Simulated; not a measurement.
# Se4SnCdCu2, r2SCAN: a self-consistent calculation at fixed positions

Program: an electronic-structure code (development build), plane waves with its own PAW datasets. The cell is strained, with displaced atoms. It was generated, and needn't be a real material.

## Input

Lengths are in Å, energies in eV and positions fractional. Keys for the starting density, mixing and convergence are left out.

```yaml
crystal:
  lattice:
    - [-0.06964, 5.817703, 0.010063]
    - [5.733591, -0.06964, -0.087148]
    - [2.917155, 2.864195, -5.519704]
  atoms:
    - { symbol: Se, position: [0.376263, 0.370173, 0.729718] }
    - { symbol: Se, position: [0.622764, 0.136406, 0.251572] }
    - { symbol: Se, position: [0.862642, 0.880824, 0.723163] }
    - { symbol: Se, position: [0.121894, 0.633747, 0.230559] }
    - { symbol: Sn, position: [0.504036, 0.475423, 0.002154] }
    - { symbol: Cd, position: [0.979941, 0.97597, 0.042736] }
    - { symbol: Cu, position: [0.777639, 0.268012, 0.514415] }
    - { symbol: Cu, position: [0.258837, 0.776297, 0.475946] }
kpoints:
  mp_grid: { grid: [4, 4, 4], shift: [0.5, 0.0, 0.5] }
magnetization:
  spin_polarized: false
scf:
  occupations: { method: fermi_dirac }
  lower_state_search: "off"
hamiltonian:
  pseudopotentials: { kind: paw }
  xc: r2scan
basis:
  ecutwfc: 500
```

## Result

- Free energy: -49483.6160 eV per cell, -6185.4520 eV per atom (its zero depends on the PAW datasets)
- Energy extrapolated to zero smearing: -49483.6147 eV per cell
- Valence electrons: 136
- k-points at the start of the run: 32
- Spin: not polarised

Electrons near each atom are the smooth valence density's integral over a sphere (radii in Å: Se 1.40, Sn 1.40, Cd 1.40, Cu 1.40). The spheres may overlap, only waves up to 11 Å⁻¹ are summed, and the values aren't ionic charges.

| Atom | Electrons |
|---|---|
| Se 1 | 15.18 |
| Se 2 | 15.35 |
| Se 3 | 15.24 |
| Se 4 | 15.42 |
| Sn 5 | 12.44 |
| Cd 6 | 19.07 |
| Cu 7 | 18.72 |
| Cu 8 | 18.50 |

Long-wave Fourier components of the smooth valence density, as its integral over the cell times exp(-iG·r), in electrons:

| h k l | d, Å | Re | Im |
|---|---|---|---|
| 0 0 1 | 5.479 | -8.84 | -5.94 |
| 1 0 0 | 5.144 | 7.02 | 3.04 |
| 0 1 1 | 5.143 | 7.96 | -2.16 |
| 1 0 1 | 5.131 | 0.11 | -4.18 |
| 0 1 0 | 5.015 | 7.24 | -0.03 |
| 1 -1 0 | 4.132 | -6.92 | -4.09 |
| 1 1 1 | 4.034 | -5.47 | 4.09 |
| 1 -1 -1 | 3.338 | 51.1 | -44.5 |
| 1 1 2 | 3.279 | 59.9 | -52.9 |
| 1 -1 1 | 3.261 | 44.2 | 41.1 |
| 1 1 0 | 3.219 | 51.4 | 42.9 |
| 0 1 2 | 3.124 | 0.43 | -3.54 |
| 1 0 -1 | 3.098 | 7.53 | 4.39 |
| 1 0 2 | 3.089 | 13.0 | -8.69 |

This state isn't known to be the ground state.
